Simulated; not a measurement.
# Er3In3Rh3, PBE: a self-consistent calculation at fixed positions

Program: an electronic-structure code (development build), plane waves with its own PAW datasets. The cell matches entry 1534758 of the Crystallography Open Database, at 0.986 times its volume per atom.

## Input

Lengths are in Å, energies in eV and positions fractional. Keys for the starting density, mixing and convergence are left out.

```yaml
crystal:
  lattice:
    - [7.429339, 0.0, 0.0]
    - [-3.71467, 6.433997, 0.0]
    - [0.0, 0.0, 3.821756]
  atoms:
    - { symbol: Er, position: [0.59458, 0.0, 0.5] }
    - { symbol: Er, position: [0.40542, 0.40542, 0.5] }
    - { symbol: Er, position: [0.0, 0.59458, 0.5] }
    - { symbol: In, position: [0.25803, 0.0, 0.0] }
    - { symbol: In, position: [0.74197, 0.74197, 0.0] }
    - { symbol: In, position: [0.0, 0.25803, 0.0] }
    - { symbol: Rh, position: [0.3333, 0.6667, 0.0] }
    - { symbol: Rh, position: [0.6667, 0.3333, 0.0] }
    - { symbol: Rh, position: [0.0, 0.0, 0.5] }
kpoints:
  mp_grid: { grid: [3, 3, 5], shift: [0.0, 0.0, 0.5] }
magnetization:
  spin_polarized: false
scf:
  occupations: { method: fermi_dirac }
  lower_state_search: "off"
hamiltonian:
  pseudopotentials: { kind: paw }
  xc: pbe
basis:
  ecutwfc: 420
```

## Result

- Free energy: -72266.1831 eV per cell, -8029.5759 eV per atom (its zero depends on the PAW datasets)
- Energy extrapolated to zero smearing: -72265.3432 eV per cell
- Valence electrons: 156
- k-points at the start of the run: 12
- Spin: not polarised

Electrons near each atom are the smooth valence density's integral over a sphere (radii in Å: Er 1.40, In 1.40, Rh 1.40). The spheres may overlap, only waves up to 11 Å⁻¹ are summed, and the values aren't ionic charges.

| Atom | Electrons |
|---|---|
| Er 1 | 20.08 |
| Er 2 | 20.08 |
| Er 3 | 20.08 |
| In 4 | 11.67 |
| In 5 | 11.67 |
| In 6 | 11.67 |
| Rh 7 | 16.31 |
| Rh 8 | 16.31 |
| Rh 9 | 16.43 |

Long-wave Fourier components of the smooth valence density, as its integral over the cell times exp(-iG·r), in electrons:

| h k l | d, Å | Re | Im |
|---|---|---|---|
| 1 -1 0 | 6.434 | -2.79 | 0.00 |
| 0 1 0 | 6.434 | -2.78 | 0.00 |
| 1 0 0 | 6.434 | -2.78 | 0.00 |
| 0 0 1 | 3.822 | -9.96 | 0.00 |
| 1 -2 0 | 3.715 | 6.75 | 14.9 |
| 2 -1 0 | 3.715 | 6.75 | -14.9 |
| 1 1 0 | 3.715 | 6.75 | 14.9 |
| 1 -1 1 | 3.286 | -5.73 | 0.00 |
| 1 -1 -1 | 3.286 | -5.73 | 0.00 |
| 0 1 1 | 3.286 | -5.72 | 0.00 |
| 0 1 -1 | 3.286 | -5.72 | 0.00 |
| 1 0 1 | 3.286 | -5.72 | 0.00 |
| 1 0 -1 | 3.286 | -5.72 | 0.00 |
| 2 -2 0 | 3.217 | 18.6 | 0.00 |

This state isn't known to be the ground state.
